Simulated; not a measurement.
# Nd2Cu2Si2, PBE: a self-consistent calculation at fixed positions

Program: an electronic-structure code (development build), plane waves with its own PAW datasets. The cell matches entry 1542215 of the Crystallography Open Database, at 1.010 times its volume per atom.

## Input

Lengths are in Å, energies in eV and positions fractional. Keys for the starting density, mixing and convergence are left out.

```yaml
crystal:
  lattice:
    - [4.224383, 0.0, 0.0]
    - [-2.112192, 3.658426, 0.0]
    - [0.0, 0.0, 7.848724]
  atoms:
    - { symbol: Nd, position: [0.0, 0.0, 0.0] }
    - { symbol: Nd, position: [0.0, 0.0, 0.5] }
    - { symbol: Cu, position: [0.3333, 0.6667, 0.25] }
    - { symbol: Cu, position: [0.6666, 0.3333, 0.75] }
    - { symbol: Si, position: [0.3333, 0.6667, 0.75] }
    - { symbol: Si, position: [0.6666, 0.3333, 0.25] }
kpoints:
  mp_grid: { grid: [5, 5, 3], shift: [0.0, 0.0, 0.0] }
magnetization:
  spin_polarized: false
scf:
  occupations: { method: fermi_dirac }
  lower_state_search: "off"
hamiltonian:
  pseudopotentials: { kind: paw }
  xc: pbe
basis:
  ecutwfc: 420
```

## Result

- Free energy: -29184.3287 eV per cell, -4864.0548 eV per atom (its zero depends on the PAW datasets)
- Energy extrapolated to zero smearing: -29183.7077 eV per cell
- Valence electrons: 74
- k-points at the start of the run: 18
- Spin: not polarised

Electrons near each atom are the smooth valence density's integral over a sphere (radii in Å: Nd 1.40, Cu 1.40, Si 1.40). The spheres may overlap, only waves up to 11 Å⁻¹ are summed, and the values aren't ionic charges.

| Atom | Electrons |
|---|---|
| Nd 1 | 11.54 |
| Nd 2 | 11.54 |
| Cu 3 | 18.68 |
| Cu 4 | 18.68 |
| Si 5 | 3.42 |
| Si 6 | 3.42 |

Long-wave Fourier components of the smooth valence density, as its integral over the cell times exp(-iG·r), in electrons:

| h k l | d, Å | Re | Im |
|---|---|---|---|
| 0 0 2 | 3.924 | -18.8 | 0.00 |
| 0 1 0 | 3.658 | -1.30 | 0.00 |
| 1 0 0 | 3.658 | -1.31 | -0.01 |
| 1 -1 0 | 3.658 | -1.31 | -0.01 |
| 0 1 1 | 3.316 | 23.8 | 0.00 |
| 0 1 -1 | 3.316 | -23.8 | 0.00 |
| 1 0 1 | 3.316 | -23.8 | -0.01 |
| 1 0 -1 | 3.316 | 23.8 | 0.01 |
| 1 -1 1 | 3.316 | 23.8 | 0.01 |
| 1 -1 -1 | 3.316 | -23.8 | -0.01 |
| 0 1 2 | 2.676 | 25.5 | 0.00 |
| 0 1 -2 | 2.676 | 25.5 | 0.00 |
| 1 0 2 | 2.676 | 25.6 | 0.00 |
| 1 0 -2 | 2.676 | 25.6 | 0.00 |

This state isn't known to be the ground state.
